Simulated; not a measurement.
# ORb, a composed functional: a self-consistent calculation at fixed positions

Program: an electronic-structure code (development build), plane waves with its own PAW datasets. The cell is a known structure type with other elements put in, at an estimated volume. It was generated, and needn't be a real material.

## Input

Lengths are in Å, energies in eV and positions fractional. Keys for the starting density, mixing and convergence are left out.

```yaml
crystal:
  lattice:
    - [0.0, 2.909299, 2.909299]
    - [2.909299, 0.0, 2.909299]
    - [2.909299, 2.909299, 0.0]
  atoms:
    - { symbol: O, position: [0.0, 0.0, 0.0] }
    - { symbol: Rb, position: [0.5, 0.5, 0.5] }
kpoints:
  mp_grid: { grid: [3, 3, 3], shift: [0, 0, 0] }
magnetization:
  spin_polarized: false
scf:
  occupations: { method: fermi_dirac }
hamiltonian:
  pseudopotentials: { kind: paw }
  xc:
    exchange: pbe
    correlation: pbe
    exx: [{ coeff: 0.201, omega: 1.077 }, { coeff: 0.126 }]
basis:
  ecutwfc: 420
```

## Result

The hybrid ran on the mesh above. Its free energy and density were then corrected to a 5×5×5 mesh, by adding the change that a PBE run showed between the two meshes.

- Free energy: -3833.9439 eV per cell, -1916.9719 eV per atom (its zero depends on the PAW datasets)
- Valence electrons: 15
- k-points at the start of the run: 4
- Spin: not polarised

Electrons near each atom are the smooth valence density's integral over a sphere (radii in Å: O 0.95, Rb 1.40). The spheres may overlap, only waves up to 11 Å⁻¹ are summed, and the values aren't ionic charges.

| Atom | Electrons |
|---|---|
| O 1 | 5.35 |
| Rb 2 | 7.48 |

Long-wave Fourier components of the smooth valence density, as the integral over the cell of the density times exp(-iG·r), in electrons:

| h k l | d, Å | Re | Im |
|---|---|---|---|
| 0 1 1 | 2.909 | 8.41 | 0.00 |
| 1 0 1 | 2.909 | 8.41 | 0.00 |
| 1 1 0 | 2.909 | 8.41 | 0.00 |
| 0 1 -1 | 2.057 | 5.00 | 0.00 |
| 1 0 -1 | 2.057 | 5.00 | 0.00 |
| 1 1 2 | 2.057 | 5.00 | 0.00 |
| 1 -1 0 | 2.057 | 5.00 | 0.00 |
| 1 2 1 | 2.057 | 5.00 | 0.00 |
| 2 1 1 | 2.057 | 5.00 | 0.00 |
| 0 1 2 | 1.754 | 1.22 | 0.00 |
| 0 2 1 | 1.754 | 1.22 | 0.00 |
| 1 0 2 | 1.754 | 1.22 | 0.00 |
| 1 1 -1 | 1.754 | 1.22 | 0.00 |
| 1 2 0 | 1.754 | 1.22 | 0.00 |

A later search on this cell and these settings reached a state 58 meV per atom lower, so the state above isn't the ground state.
